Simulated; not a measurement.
# Pd4Sc4, PBE: a self-consistent calculation at fixed positions

Program: an electronic-structure code (development build), plane waves with its own PAW datasets. The cell is strained, with displaced atoms. It was generated, and needn't be a real material.

## Input

Lengths are in Å, energies in eV and positions fractional. Keys for the starting density, mixing and convergence are left out.

```yaml
crystal:
  lattice:
    - [3.414241, 3.415579, -3.405356]
    - [-3.367404, 3.370477, 3.407092]
    - [3.396618, 0.024286, 3.41202]
  atoms:
    - { symbol: Pd, position: [0.002958, 0.012823, 0.03208] }
    - { symbol: Pd, position: [0.474081, 0.49113, 0.007857] }
    - { symbol: Pd, position: [0.758222, 0.269188, 0.486762] }
    - { symbol: Pd, position: [0.234042, 0.741751, 0.503334] }
    - { symbol: Sc, position: [0.23829, 0.256863, 0.519434] }
    - { symbol: Sc, position: [0.747107, 0.758952, 0.489457] }
    - { symbol: Sc, position: [0.493647, 0.023494, 0.961753] }
    - { symbol: Sc, position: [0.004841, 0.487828, 0.003883] }
kpoints:
  mp_grid: { grid: [3, 3, 4], shift: [0.0, 0.5, 0.0] }
magnetization:
  spin_polarized: false
scf:
  occupations: { method: cold, width: 0.0638 }
  lower_state_search: "off"
hamiltonian:
  pseudopotentials: { kind: paw }
  xc: pbe
basis:
  ecutwfc: 420
```

## Result

- Free energy: -36441.2270 eV per cell, -4555.1534 eV per atom (its zero depends on the PAW datasets)
- Energy extrapolated to zero smearing: -36441.2262 eV per cell
- Valence electrons: 116
- k-points at the start of the run: 19
- Spin: not polarised

Electrons near each atom are the smooth valence density's integral over a sphere (radii in Å: Pd 1.40, Sc 1.40). The spheres may overlap, only waves up to 11 Å⁻¹ are summed, and the values aren't ionic charges.

| Atom | Electrons |
|---|---|
| Pd 1 | 17.26 |
| Pd 2 | 17.26 |
| Pd 3 | 17.27 |
| Pd 4 | 17.24 |
| Sc 5 | 9.50 |
| Sc 6 | 9.42 |
| Sc 7 | 9.44 |
| Sc 8 | 9.50 |

Long-wave Fourier components of the smooth valence density, as its integral over the cell times exp(-iG·r), in electrons:

| h k l | d, Å | Re | Im |
|---|---|---|---|
| 1 0 0 | 5.568 | 3.12 | -3.43 |
| 0 1 0 | 5.519 | -2.70 | -4.10 |
| 0 0 1 | 4.814 | -0.44 | -2.41 |
| 1 -1 0 | 4.806 | 0.05 | 1.74 |
| 1 0 1 | 3.652 | 0.38 | -6.86 |
| 0 1 1 | 3.648 | 1.62 | -3.63 |
| 1 0 -1 | 3.632 | -4.94 | 0.92 |
| 0 1 -1 | 3.608 | 1.67 | -3.45 |
| 1 -1 -1 | 3.409 | 23.0 | 5.30 |
| 1 -1 1 | 3.393 | 23.8 | -1.67 |
| 1 1 0 | 3.393 | 22.7 | 1.74 |
| 2 -1 0 | 2.908 | -0.60 | -0.35 |
| 1 -2 0 | 2.887 | 2.11 | -1.89 |
| 1 1 1 | 2.787 | -0.49 | -3.08 |

This state isn't known to be the ground state.
